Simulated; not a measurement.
# Sn4Mg4Sr4, a composed functional: a self-consistent calculation at fixed positions

Program: an electronic-structure code (development build), plane waves with its own PAW datasets. The cell is a crystal's, with a point defect. It was generated, and needn't be a real material.

## Input

Lengths are in Å, energies in eV and positions fractional. Keys for the starting density, mixing and convergence are left out.

```yaml
crystal:
  lattice:
    - [8.407402, 0.026654, 0.038557]
    - [0.016032, 5.012679, -0.004913]
    - [0.041244, -0.008737, 9.029218]
  atoms:
    - { symbol: Sn, position: [0.647575, 0.269343, 0.059231] }
    - { symbol: Mg, position: [0.842736, 0.738139, 0.579007] }
    - { symbol: Mg, position: [0.127723, 0.296939, 0.426361] }
    - { symbol: Mg, position: [0.352086, 0.740443, 0.945946] }
    - { symbol: Mg, position: [0.255088, 0.238805, 0.090871] }
    - { symbol: Sn, position: [0.18163, 0.769132, 0.589095] }
    - { symbol: Sn, position: [0.770816, 0.234329, 0.415184] }
    - { symbol: Sn, position: [0.736995, 0.759853, 0.907195] }
    - { symbol: Sr, position: [0.505019, 0.244333, 0.689326] }
    - { symbol: Sr, position: [0.023368, 0.739211, 0.213926] }
    - { symbol: Sr, position: [0.0193, 0.261539, 0.798742] }
    - { symbol: Sr, position: [0.473568, 0.744877, 0.303383] }
kpoints:
  mp_grid: { grid: [2, 4, 2], shift: [0.0, 0.0, 0.0] }
magnetization:
  spin_polarized: false
scf:
  occupations: { method: fermi_dirac }
  lower_state_search: "off"
hamiltonian:
  pseudopotentials: { kind: paw }
  xc:
    exchange: { pbe: { weight: 1.0, kappa: 0.775, mu: 0.253 } }
    correlation: pbesol
basis:
  ecutwfc: 420
```

## Result

- Free energy: -46247.9392 eV per cell, -3853.9949 eV per atom (its zero depends on the PAW datasets)
- Energy extrapolated to zero smearing: -46247.8511 eV per cell
- Valence electrons: 136
- k-points at the start of the run: 12
- Spin: not polarised

Electrons near each atom are the smooth valence density's integral over a sphere (radii in Å: Sn 1.40, Mg 1.40, Sr 1.40). The spheres may overlap, only waves up to 11 Å⁻¹ are summed, and the values aren't ionic charges.

| Atom | Electrons |
|---|---|
| Sn 1 | 12.21 |
| Mg 2 | 8.90 |
| Mg 3 | 8.94 |
| Mg 4 | 8.85 |
| Mg 5 | 8.95 |
| Sn 6 | 12.34 |
| Sn 7 | 12.29 |
| Sn 8 | 12.28 |
| Sr 9 | 8.00 |
| Sr 10 | 8.04 |
| Sr 11 | 8.03 |
| Sr 12 | 8.00 |

Long-wave Fourier components of the smooth valence density, as the integral over the cell of the density times exp(-iG·r), in electrons:

| h k l | d, Å | Re | Im |
|---|---|---|---|
| 0 0 1 | 9.029 | -0.75 | 0.71 |
| 1 0 0 | 8.407 | 4.09 | 4.82 |
| 1 0 1 | 6.181 | -20.6 | 4.47 |
| 1 0 -1 | 6.125 | -17.0 | 0.85 |
| 0 1 0 | 5.013 | -2.21 | 0.38 |
| 0 0 2 | 4.514 | 20.0 | 0.13 |
| 0 1 -1 | 4.386 | 10.4 | -2.02 |
| 0 1 1 | 4.379 | -10.8 | 1.36 |
| 1 1 0 | 4.317 | 3.99 | 3.63 |
| 1 -1 0 | 4.293 | -6.46 | -2.21 |
| 2 0 0 | 4.204 | -19.5 | -11.0 |
| 1 0 2 | 3.993 | -15.0 | 4.68 |
| 1 0 -2 | 3.962 | 11.5 | 4.65 |
| 1 1 1 | 3.900 | -7.42 | -8.04 |

This state isn't known to be the ground state.
